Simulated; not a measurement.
# GdI6, HSE06: a self-consistent calculation at fixed positions

Program: an electronic-structure code (development build), plane waves with its own PAW datasets. The system is an isolated atom, molecule or cluster in a periodic box.

## Input

Lengths are in Å, energies in eV and positions fractional. Keys for the starting density, mixing and convergence are left out.

```yaml
crystal:
  lattice:
    - [12.787227, 0.0, 0.0]
    - [0.0, 12.832231, 0.0]
    - [0.0, 0.0, 14.01428]
  atoms:
    - { symbol: Gd, position: [0.503218333, 0.499466585, 0.501609856], spin: 7 }
    - { symbol: I, position: [0.349610559, 0.717387129, 0.499943653] }
    - { symbol: I, position: [0.505118486, 0.506669816, 0.741224409] }
    - { symbol: I, position: [0.659883887, 0.282612871, 0.502294463] }
    - { symbol: I, position: [0.502989417, 0.498814317, 0.258775591] }
    - { symbol: I, position: [0.716392497, 0.654592911, 0.497272597] }
    - { symbol: I, position: [0.283607503, 0.34891756, 0.508630206] }
kpoints:
  mp_grid: { grid: [1, 1, 1], shift: [0, 0, 0] }
magnetization:
  spin_polarized: true
scf:
  occupations: { method: gaussian, width: 0.0779 }
hamiltonian:
  pseudopotentials: { kind: paw }
  xc: hse06
basis:
  ecutwfc: 420
```

## Result

- Free energy: -54441.1954 eV per cell, -7777.3136 eV per atom (its zero depends on the PAW datasets)
- Energy extrapolated to zero smearing: -54441.1954 eV per cell
- Valence electrons: 120
- k-points at the start of the run: 1
- Spin: collinear
- Total spin moment of the cell: about 4.0 μB

Electrons near each atom are the smooth valence density's integral over a sphere (radii in Å: Gd 1.40, I 1.40). The spheres may overlap, only waves up to 11 Å⁻¹ are summed, and the values aren't ionic charges. The spin moments are the program's own, from other spheres that don't overlap.

| Atom | Electrons | Spin moment, μB |
|---|---|---|
| Gd 1 | 15.28 | 7.12 |
| I 2 | 14.96 | -0.45 |
| I 3 | 14.97 | -0.41 |
| I 4 | 14.96 | -0.44 |
| I 5 | 14.96 | -0.42 |
| I 6 | 14.97 | -0.41 |
| I 7 | 14.96 | -0.44 |

Long-wave Fourier components of the smooth valence density, as its integral over the cell times exp(-iG·r), in electrons:

| h k l | d, Å | Re | Im |
|---|---|---|---|
| 0 0 1 | 14.014 | -85.1 | 1.02 |
| 0 1 0 | 12.832 | -75.5 | 0.73 |
| 1 0 0 | 12.787 | -75.3 | 1.75 |
| 0 1 1 | 9.464 | 43.4 | -0.73 |
| 0 1 -1 | 9.464 | 42.7 | 0.35 |
| 1 0 1 | 9.446 | 43.6 | -1.35 |
| 1 0 -1 | 9.446 | 42.1 | -0.54 |
| 1 1 0 | 9.058 | 55.8 | -2.30 |
| 1 -1 0 | 9.058 | 55.3 | 0.31 |
| 1 1 1 | 7.607 | -25.0 | 0.97 |
| 1 1 -1 | 7.607 | -25.1 | 1.04 |
| 1 -1 1 | 7.607 | -25.3 | -0.06 |
| 1 -1 -1 | 7.607 | -23.6 | -1.05 |
| 0 0 2 | 7.007 | 45.9 | -1.88 |

This state isn't known to be the ground state.
